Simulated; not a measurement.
# CmO, r2SCAN +U: a self-consistent calculation at fixed positions

Program: an electronic-structure code (development build), plane waves with its own PAW datasets. The cell matches entry 1528054 of the Crystallography Open Database, at 1.013 times its volume per atom.

## Input

Lengths are in Å, energies in eV and positions fractional. Keys for the starting density, mixing and convergence are left out.

```yaml
crystal:
  lattice:
    - [0.0, 2.556647, 2.556647]
    - [2.556647, 0.0, 2.556647]
    - [2.556647, 2.556647, 0.0]
  symmetry: { detect: false, time_reversal: true }
  atoms:
    - { symbol: Cm, position: [0.0, 0.0, 0.0] }
    - { symbol: O, position: [0.5, 0.5, 0.5] }
kpoints:
  mp_grid: { grid: [6, 6, 6], shift: [0.0, 0.0, 0.0] }
magnetization:
  spin_polarized: false
scf:
  occupations: { method: fermi_dirac }
hamiltonian:
  pseudopotentials: { kind: paw }
  xc: r2scan
  hubbard:
    projectors: atomic
    sites: [{ species: Cm, l: f, u: 7.55, j: 0.97 }]
basis:
  ecutwfc: 500
```

## Result

- Free energy: -16765.9237 eV per cell, -8382.9619 eV per atom (its zero depends on the PAW datasets)
- Energy extrapolated to zero smearing: -16765.9222 eV per cell
- Valence electrons: 24
- k-points at the start of the run: 112
- Spin: not polarised

Electrons near each atom are the smooth valence density's integral over a sphere (radii in Å: Cm 1.40, O 0.95). The spheres may overlap, only waves up to 11 Å⁻¹ are summed, and the values aren't ionic charges.

| Atom | Electrons |
|---|---|
| Cm 1 | 15.66 |
| O 2 | 5.67 |

Eigenvalues of the Hubbard occupation matrices (for one spin):

- Cm 1 5f: 0.01 0.01 0.01 0.98 0.99 0.99 0.99

Long-wave Fourier components of the smooth valence density, as its integral over the cell times exp(-iG·r), in electrons:

| h k l | d, Å | Re | Im |
|---|---|---|---|
| 0 0 1 | 2.952 | 5.18 | 0.00 |
| 0 1 0 | 2.952 | 5.16 | 0.00 |
| 1 0 0 | 2.952 | 5.17 | 0.00 |
| 1 1 1 | 2.952 | 5.16 | 0.00 |
| 0 1 1 | 2.557 | 12.3 | 0.00 |
| 1 0 1 | 2.557 | 12.3 | 0.00 |
| 1 1 0 | 2.557 | 12.3 | 0.00 |
| 0 1 -1 | 1.808 | 7.12 | 0.00 |
| 1 0 -1 | 1.808 | 7.09 | 0.00 |
| 1 1 2 | 1.808 | 7.11 | 0.00 |
| 1 2 1 | 1.808 | 7.14 | 0.00 |
| 1 -1 0 | 1.808 | 7.11 | 0.00 |
| 2 1 1 | 1.808 | 7.12 | 0.00 |
| 0 1 2 | 1.542 | 1.21 | 0.00 |

This state isn't known to be the ground state.
